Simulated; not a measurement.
# Th2Mg4, PBE: a self-consistent calculation at fixed positions

Program: an electronic-structure code (development build), plane waves with its own PAW datasets. The cell is strained, with displaced atoms. It was generated, and needn't be a real material.

## Input

Lengths are in Å, energies in eV and positions fractional. Keys for the starting density, mixing and convergence are left out.

```yaml
crystal:
  lattice:
    - [0.006146, 4.280857, 4.284902]
    - [4.352305, -0.017941, 4.308989]
    - [4.333949, 4.286588, 0.000415]
  atoms:
    - { symbol: Th, position: [0.05272, 0.96639, 0.979604] }
    - { symbol: Th, position: [0.257687, 0.196082, 0.250153] }
    - { symbol: Mg, position: [0.573257, 0.615757, 0.641797] }
    - { symbol: Mg, position: [0.082059, 0.676933, 0.552866] }
    - { symbol: Mg, position: [0.633354, 0.62703, 0.119604] }
    - { symbol: Mg, position: [0.677252, 0.101748, 0.621754] }
kpoints:
  mp_grid: { grid: [4, 4, 4], shift: [0.5, 0.5, 0.5] }
magnetization:
  spin_polarized: false
scf:
  occupations: { method: fermi_dirac }
  lower_state_search: "off"
hamiltonian:
  pseudopotentials: { kind: paw }
  xc: pbe
basis:
  ecutwfc: 420
```

## Result

- Free energy: -34161.5857 eV per cell, -5693.5976 eV per atom (its zero depends on the PAW datasets)
- Energy extrapolated to zero smearing: -34161.4814 eV per cell
- Valence electrons: 64
- k-points at the start of the run: 32
- Spin: not polarised

Electrons near each atom are the smooth valence density's integral over a sphere (radii in Å: Th 1.40, Mg 1.40). The spheres may overlap, only waves up to 11 Å⁻¹ are summed, and the values aren't ionic charges.

| Atom | Electrons |
|---|---|
| Th 1 | 8.51 |
| Th 2 | 8.50 |
| Mg 3 | 8.99 |
| Mg 4 | 9.06 |
| Mg 5 | 8.97 |
| Mg 6 | 9.03 |

Long-wave Fourier components of the smooth valence density, as its integral over the cell times exp(-iG·r), in electrons:

| h k l | d, Å | Re | Im |
|---|---|---|---|
| 0 1 0 | 5.000 | 0.81 | 8.84 |
| 1 1 1 | 4.972 | -6.87 | -3.94 |
| 0 0 1 | 4.971 | -5.86 | 2.86 |
| 1 0 0 | 4.962 | -2.86 | 3.48 |
| 0 1 1 | 4.340 | -0.90 | -0.04 |
| 1 1 0 | 4.297 | 4.77 | -2.29 |
| 1 0 1 | 4.293 | -6.15 | -2.52 |
| 1 2 1 | 3.062 | 7.20 | 1.04 |
| 1 -1 0 | 3.056 | 8.59 | -2.58 |
| 1 1 2 | 3.048 | 4.99 | 4.73 |
| 0 1 -1 | 3.045 | 5.23 | -2.81 |
| 1 0 -1 | 3.045 | 6.25 | 0.62 |
| 2 1 1 | 3.028 | 9.09 | -12.7 |
| 0 2 1 | 2.619 | 9.17 | 13.1 |

This state isn't known to be the ground state.
